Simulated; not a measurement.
# Ag4Hg2S4, a composed functional: a self-consistent calculation at fixed positions

Program: an electronic-structure code (development build), plane waves with its own PAW datasets. The cell is disordered. It was generated, and needn't be a real material.

## Input

Lengths are in Å, energies in eV and positions fractional. Keys for the starting density, mixing and convergence are left out.

```yaml
crystal:
  lattice:
    - [5.844175, -0.608873, -0.150316]
    - [0.656098, 6.172799, 0.509886]
    - [-0.582453, -0.148248, 6.34575]
  atoms:
    - { symbol: Ag, position: [0.949438, 0.415425, 0.119677] }
    - { symbol: Ag, position: [0.359163, 0.664512, 0.950063] }
    - { symbol: Ag, position: [0.845213, 0.904996, 0.15341] }
    - { symbol: Ag, position: [0.489185, 0.248765, 0.269744] }
    - { symbol: Hg, position: [0.104145, 0.425321, 0.591004] }
    - { symbol: Hg, position: [0.443523, 0.778508, 0.410999] }
    - { symbol: S, position: [0.76838, 0.66125, 0.748193] }
    - { symbol: S, position: [0.05594, 0.909167, 0.579522] }
    - { symbol: S, position: [0.554353, 0.300689, 0.715109] }
    - { symbol: S, position: [0.198557, 0.112016, 0.911949] }
kpoints:
  mp_grid: { grid: [3, 3, 3], shift: [0.5, 0.0, 0.5] }
magnetization:
  spin_polarized: false
scf:
  occupations: { method: fermi_dirac, width: 0.0548 }
  lower_state_search: "off"
hamiltonian:
  pseudopotentials: { kind: paw }
  xc: { exchange: rpbe, correlation: lda }
basis:
  ecutwfc: 420
```

## Result

- Free energy: -62138.7383 eV per cell, -6213.8738 eV per atom (its zero depends on the PAW datasets)
- Energy extrapolated to zero smearing: -62138.7132 eV per cell
- Valence electrons: 140
- k-points at the start of the run: 14
- Spin: not polarised

Electrons near each atom are the smooth valence density's integral over a sphere (radii in Å: Ag 1.40, Hg 1.40, S 1.32). The spheres may overlap, only waves up to 11 Å⁻¹ are summed, and the values aren't ionic charges.

| Atom | Electrons |
|---|---|
| Ag 1 | 17.88 |
| Ag 2 | 17.86 |
| Ag 3 | 17.84 |
| Ag 4 | 17.86 |
| Hg 5 | 18.51 |
| Hg 6 | 18.53 |
| S 7 | 5.15 |
| S 8 | 5.13 |
| S 9 | 5.09 |
| S 10 | 5.13 |

Long-wave Fourier components of the smooth valence density, as its integral over the cell times exp(-iG·r), in electrons:

| h k l | d, Å | Re | Im |
|---|---|---|---|
| 0 0 1 | 6.325 | 5.18 | -22.5 |
| 0 1 0 | 6.221 | -18.0 | 6.86 |
| 1 0 0 | 5.839 | -2.45 | -11.5 |
| 1 0 -1 | 4.557 | -7.26 | 0.88 |
| 0 1 1 | 4.548 | -5.40 | -10.2 |
| 0 1 -1 | 4.330 | 4.25 | 16.3 |
| 1 1 0 | 4.269 | -7.44 | 2.95 |
| 1 -1 0 | 4.246 | -10.9 | 23.8 |
| 1 0 1 | 4.066 | 24.2 | 18.2 |
| 1 -1 -1 | 3.732 | 9.37 | -2.08 |
| 1 1 -1 | 3.623 | 1.67 | -0.48 |
| 1 1 1 | 3.460 | 21.7 | 5.13 |
| 1 -1 1 | 3.349 | -0.37 | 1.54 |
| 0 0 2 | 3.163 | 2.76 | -15.6 |

This state isn't known to be the ground state.
